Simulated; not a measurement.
# O6Cr2, PBE +U with spin-orbit coupling: a self-consistent calculation at fixed positions

Program: an electronic-structure code (development build), plane waves with its own PAW datasets. The cell is strained, with displaced atoms. It was generated, and needn't be a real material.

## Input

Lengths are in Å, energies in eV and positions fractional. Keys for the starting density, mixing and convergence are left out.

```yaml
crystal:
  lattice:
    - [2.27577178, 4.32578799, 0.04716432]
    - [2.48277816, -4.44164092, 0.02319098]
    - [-0.08437053, -0.01608962, -5.8368767]
  atoms:
    - { symbol: O, position: [0.13629798, 0.46608771, 0.73461229] }
    - { symbol: O, position: [0.41767308, 0.11765555, 0.21357068] }
    - { symbol: Cr, position: [0.94068384, 0.14093206, 0.7639452], spin: 3, spin_axis: [-0.01445, -0.00276, -0.99989] }
    - { symbol: Cr, position: [0.09572488, 0.87563741, 0.23930229], spin: 3, spin_axis: [-0.01445, -0.00276, -0.99989] }
    - { symbol: O, position: [0.86756665, 0.87596726, 0.99750081] }
    - { symbol: O, position: [0.89626841, 0.87757258, 0.48764888] }
    - { symbol: O, position: [0.65648363, 0.21682711, 0.7459336] }
    - { symbol: O, position: [0.21598181, 0.65540467, 0.25140931] }
kpoints:
  mp_grid: { grid: [5, 4, 3], shift: [0.5, 0.5, 0.0] }
magnetization:
  noncollinear: true
  spin_orbit: true
scf:
  occupations: { method: fermi_dirac }
hamiltonian:
  pseudopotentials: { kind: paw_fr }
  xc: pbe
  hubbard:
    projectors: all-electron-ortho-atomic
    sites: [{ species: Cr, l: d, u: 7.3, j: 0.46 }]
basis:
  ecutwfc: 420
```

## Result

- Free energy: -10136.1562 eV per cell, -1267.0195 eV per atom (its zero depends on the PAW datasets)
- Energy extrapolated to zero smearing: -10136.1380 eV per cell
- Valence electrons: 64
- k-points at the start of the run: 60
- Spin: spinor wavefunctions
- Total spin moment of the cell: about (0.0, 0.0, 0.0) μB

Electrons near each atom are the smooth valence density's integral over a sphere (radii in Å: O 0.95, Cr 1.40). The spheres may overlap, only waves up to 11 Å⁻¹ are summed, and the values aren't ionic charges. The spin moments are the program's own, under a smooth weight round each atom that overlaps its neighbours', so an atom can show some of a neighbour's spin and they needn't add up to the total.

| Atom | Electrons | Spin moment (x, y, z), μB |
|---|---|---|
| O 1 | 6.05 | 0.00, 0.00, -0.02 |
| O 2 | 6.14 | 0.00, 0.00, 0.01 |
| Cr 3 | 16.55 | -0.01, 0.00, -0.81 |
| Cr 4 | 17.83 | 0.00, 0.00, -0.05 |
| O 5 | 5.70 | 0.00, 0.00, 0.02 |
| O 6 | 5.63 | 0.00, 0.00, 0.05 |
| O 7 | 5.59 | 0.01, 0.00, 0.45 |
| O 8 | 5.80 | 0.00, 0.00, 0.03 |

Eigenvalues of the Hubbard occupation matrices (spin and orbital together):

- Cr 3 3d: 0.17 0.29 0.32 0.37 0.41 0.45 0.47 0.48 0.53 0.81
- Cr 4 3d: 0.39 0.39 0.40 0.41 0.43 0.44 0.46 0.47 0.50 0.51

Long-wave Fourier components of the smooth valence density, as its integral over the cell times exp(-iG·r), in electrons:

| h k l | d, Å | Re | Im |
|---|---|---|---|
| 0 0 1 | 5.835 | 2.37 | -0.34 |
| 1 -1 0 | 4.380 | 2.13 | -1.07 |
| 0 1 0 | 4.264 | 19.0 | 1.34 |
| 1 0 0 | 4.096 | 23.5 | -2.32 |
| 1 -1 -1 | 3.514 | 24.8 | -0.47 |
| 1 -1 1 | 3.492 | -23.7 | -0.31 |
| 0 1 -1 | 3.482 | -19.1 | 4.73 |
| 0 1 1 | 3.405 | 23.4 | -6.04 |
| 1 0 -1 | 3.398 | 15.9 | -3.86 |
| 1 0 1 | 3.308 | -16.5 | 4.46 |
| 0 0 2 | 2.917 | -25.9 | -1.69 |
| 1 -2 0 | 2.543 | 2.89 | -14.4 |
| 2 -1 0 | 2.436 | 6.06 | 14.2 |
| 1 -1 -2 | 2.436 | 16.9 | -1.91 |

This state isn't known to be the ground state.
